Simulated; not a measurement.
# Ge4Zn2Gd4, BLYP: a self-consistent calculation at fixed positions

Program: an electronic-structure code (development build), plane waves with its own PAW datasets. The cell is a known structure type with other elements put in, at an estimated volume. It was generated, and needn't be a real material.

## Input

Lengths are in Å, energies in eV and positions fractional. Keys for the starting density, mixing and convergence are left out.

```yaml
crystal:
  lattice:
    - [7.324154, 0.0, 0.0]
    - [0.0, 7.324154, 0.0]
    - [0.0, 0.0, 4.302074]
  atoms:
    - { symbol: Ge, position: [0.12245, 0.62245, 0.5] }
    - { symbol: Ge, position: [0.37755, 0.12245, 0.5] }
    - { symbol: Ge, position: [0.87755, 0.37755, 0.5] }
    - { symbol: Ge, position: [0.62245, 0.87755, 0.5] }
    - { symbol: Zn, position: [0.0, 0.0, 0.5] }
    - { symbol: Zn, position: [0.5, 0.5, 0.5] }
    - { symbol: Gd, position: [0.17746, 0.32254, 0.0] }
    - { symbol: Gd, position: [0.67746, 0.17746, 0.0] }
    - { symbol: Gd, position: [0.82254, 0.67746, 0.0] }
    - { symbol: Gd, position: [0.32254, 0.82254, 0.0] }
kpoints:
  mp_grid: { grid: [3, 3, 4], shift: [0.5, 0.5, 0.5] }
magnetization:
  spin_polarized: false
scf:
  occupations: { method: fermi_dirac }
  lower_state_search: "off"
hamiltonian:
  pseudopotentials: { kind: paw }
  xc: blyp
basis:
  ecutwfc: 420
```

## Result

- Free energy: -61270.4583 eV per cell, -6127.0458 eV per atom (its zero depends on the PAW datasets)
- Energy extrapolated to zero smearing: -61269.3934 eV per cell
- Valence electrons: 152
- k-points at the start of the run: 6
- Spin: not polarised

Electrons near each atom are the smooth valence density's integral over a sphere (radii in Å: Ge 1.40, Zn 1.40, Gd 1.40). The spheres may overlap, only waves up to 11 Å⁻¹ are summed, and the values aren't ionic charges.

| Atom | Electrons |
|---|---|
| Ge 1 | 13.08 |
| Ge 2 | 13.08 |
| Ge 3 | 13.08 |
| Ge 4 | 13.08 |
| Zn 5 | 11.06 |
| Zn 6 | 11.06 |
| Gd 7 | 15.86 |
| Gd 8 | 15.86 |
| Gd 9 | 15.86 |
| Gd 10 | 15.86 |

Long-wave Fourier components of the smooth valence density, as its integral over the cell times exp(-iG·r), in electrons:

| h k l | d, Å | Re | Im |
|---|---|---|---|
| 1 1 0 | 5.179 | -15.5 | 0.00 |
| 1 -1 0 | 5.179 | -15.5 | 0.00 |
| 0 0 1 | 4.302 | -12.1 | 0.00 |
| 0 2 0 | 3.662 | -9.86 | 0.00 |
| 2 0 0 | 3.662 | -9.86 | 0.00 |
| 1 1 1 | 3.309 | -5.51 | 0.00 |
| 1 1 -1 | 3.309 | -5.51 | 0.00 |
| 1 -1 1 | 3.309 | -5.51 | 0.00 |
| 1 -1 -1 | 3.309 | -5.51 | 0.00 |
| 1 2 0 | 3.276 | 3.45 | 0.00 |
| 1 -2 0 | 3.276 | -3.45 | 0.00 |
| 2 1 0 | 3.276 | -3.45 | 0.00 |
| 2 -1 0 | 3.276 | 3.45 | 0.00 |
| 0 2 1 | 2.789 | -41.5 | 0.00 |

A later search on this cell and these settings reached a state 23 meV per atom lower, so the state above isn't the ground state.
